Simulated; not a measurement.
# N6Rb2Be2, a composed functional: a self-consistent calculation at fixed positions

Program: an electronic-structure code (development build), plane waves with its own PAW datasets. The cell is a known structure type with other elements put in, then strained and with its atoms displaced. It was generated, and needn't be a real material.

## Input

Lengths are in Å, energies in eV and positions fractional. Keys for the starting density, mixing and convergence are left out.

```yaml
crystal:
  lattice:
    - [5.175545, 0.022981, -0.02065]
    - [0.026764, 5.974392, 0.016281]
    - [-2.487939, 0.009555, 7.539097]
  atoms:
    - { symbol: "N", position: [0.914878, 0.248347, 0.639076] }
    - { symbol: "N", position: [0.093931, 0.746092, 0.363263] }
    - { symbol: Rb, position: [0.179516, 0.751693, 0.768562] }
    - { symbol: Rb, position: [0.820328, 0.251066, 0.232142] }
    - { symbol: "N", position: [0.696957, 0.453363, 0.828099] }
    - { symbol: "N", position: [0.30549, 0.951868, 0.172595] }
    - { symbol: "N", position: [0.307479, 0.542603, 0.174087] }
    - { symbol: "N", position: [0.692922, 0.048877, 0.827079] }
    - { symbol: Be, position: [0.766509, 0.250096, 0.758748] }
    - { symbol: Be, position: [0.237792, 0.750066, 0.239143] }
kpoints:
  mp_grid: { grid: [4, 3, 3], shift: [0.0, 0.0, 0.0] }
magnetization:
  spin_polarized: false
scf:
  occupations: { method: gaussian, width: 0.1832 }
  lower_state_search: "off"
hamiltonian:
  pseudopotentials: { kind: paw }
  xc: { exchange: { rpw86: 0.75, rpbe: 0.25 }, correlation: pbe }
basis:
  ecutwfc: 420
```

## Result

- Free energy: -9088.3522 eV per cell, -908.8352 eV per atom (its zero depends on the PAW datasets)
- Energy extrapolated to zero smearing: -9088.1245 eV per cell
- Valence electrons: 52
- k-points at the start of the run: 19
- Spin: not polarised

Electrons near each atom are the smooth valence density's integral over a sphere (radii in Å: N 1.02, Rb 1.40, Be 1.31). The spheres may overlap, only waves up to 11 Å⁻¹ are summed, and the values aren't ionic charges.

| Atom | Electrons |
|---|---|
| N 1 | 4.50 |
| N 2 | 4.49 |
| Rb 3 | 7.44 |
| Rb 4 | 7.44 |
| N 5 | 4.47 |
| N 6 | 4.49 |
| N 7 | 4.47 |
| N 8 | 4.47 |
| Be 9 | 5.83 |
| Be 10 | 5.81 |

Long-wave Fourier components of the smooth valence density, as its integral over the cell times exp(-iG·r), in electrons:

| h k l | d, Å | Re | Im |
|---|---|---|---|
| 0 0 1 | 7.529 | 4.68 | 0.01 |
| 0 1 0 | 5.974 | -0.10 | -0.16 |
| 1 0 0 | 4.908 | 7.08 | -0.19 |
| 1 0 -1 | 4.880 | 1.97 | -0.07 |
| 0 1 1 | 4.692 | 0.90 | 0.20 |
| 0 1 -1 | 4.667 | -0.83 | -0.34 |
| 1 1 0 | 3.812 | 19.8 | -0.17 |
| 1 1 -1 | 3.792 | 0.98 | -0.03 |
| 1 -1 0 | 3.774 | -19.8 | 0.07 |
| 1 -1 -1 | 3.767 | -1.14 | -0.22 |
| 0 0 2 | 3.764 | -22.1 | 0.08 |
| 1 0 1 | 3.620 | -14.3 | 0.37 |
| 1 0 -2 | 3.587 | 3.54 | 0.06 |
| 0 1 2 | 3.193 | -5.52 | 0.00 |

This state isn't known to be the ground state.
